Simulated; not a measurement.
# Ru2HoSi2, PBE +U: a self-consistent calculation at fixed positions

Program: an electronic-structure code (development build), plane waves with its own PAW datasets. The cell is strained, with displaced atoms. It was generated, and needn't be a real material.

## Input

Lengths are in Å, energies in eV and positions fractional. Keys for the starting density, mixing and convergence are left out.

```yaml
crystal:
  lattice:
    - [0.089086, 4.171342, 0.09156]
    - [4.157977, 0.089086, -0.026382]
    - [2.153938, 2.024689, -4.681224]
  atoms:
    - { symbol: Ru, position: [0.687124, 0.244313, 0.534681], spin: 2.0 }
    - { symbol: Ru, position: [0.275058, 0.789466, 0.501662], spin: 2.0 }
    - { symbol: Ho, position: [0.00547, 0.98885, 0.021824], spin: 4.0 }
    - { symbol: Si, position: [0.385679, 0.352058, 0.280827] }
    - { symbol: Si, position: [0.578053, 0.605483, 0.779039] }
kpoints:
  mp_grid: { grid: [5, 5, 4], shift: [0.0, 0.5, 0.0] }
magnetization:
  spin_polarized: true
scf:
  occupations: { method: fermi_dirac }
hamiltonian:
  pseudopotentials: { kind: paw }
  xc: pbe
  hubbard:
    projectors: all-electron-ortho-atomic
    sites: [{ species: Ho, l: f, u_eff: 3.51 }]
basis:
  ecutwfc: 420
```

## Result

- Free energy: -24350.4177 eV per cell, -4870.0835 eV per atom (its zero depends on the PAW datasets)
- Energy extrapolated to zero smearing: -24350.3695 eV per cell
- Valence electrons: 61
- k-points at the start of the run: 51
- Spin: collinear
- Total spin moment of the cell: about 4.0 μB

Electrons near each atom are the smooth valence density's integral over a sphere (radii in Å: Ru 1.40, Ho 1.40, Si 1.40). The spheres may overlap, only waves up to 11 Å⁻¹ are summed, and the values aren't ionic charges. The spin moments are the program's own, from other spheres that don't overlap.

| Atom | Electrons | Spin moment, μB |
|---|---|---|
| Ru 1 | 15.61 | 0.00 |
| Ru 2 | 15.63 | 0.00 |
| Ho 3 | 18.78 | 3.97 |
| Si 4 | 4.49 | 0.00 |
| Si 5 | 4.09 | 0.00 |

Eigenvalues of the Hubbard occupation matrices (spin up; spin down):

- Ho 3 4f: 1.00 1.00 1.00 1.00 1.00 1.00 1.00; 0.01 0.02 0.02 0.04 1.00 1.00 1.00

Long-wave Fourier components of the smooth valence density, as its integral over the cell times exp(-iG·r), in electrons:

| h k l | d, Å | Re | Im |
|---|---|---|---|
| 0 0 1 | 4.710 | -8.80 | 0.61 |
| 1 0 0 | 3.874 | 6.04 | -1.68 |
| 0 1 1 | 3.822 | 11.9 | -0.69 |
| 0 1 0 | 3.782 | 16.1 | 0.39 |
| 1 0 1 | 3.748 | 17.1 | -2.45 |
| 1 1 1 | 3.007 | -2.85 | 0.68 |
| 1 -1 0 | 2.880 | -3.18 | -5.59 |
| 1 0 -1 | 2.563 | 18.4 | 2.84 |
| 1 1 0 | 2.560 | 27.0 | 0.65 |
| 0 1 2 | 2.522 | 11.3 | -2.21 |
| 1 1 2 | 2.510 | 26.3 | -6.09 |
| 1 -1 -1 | 2.503 | 26.4 | 5.62 |
| 0 1 -1 | 2.488 | 8.21 | 2.63 |
| 1 0 2 | 2.455 | 10.6 | -3.58 |

This state isn't known to be the ground state. An open f shell has many self-consistent states, and a run often ends in a higher one.
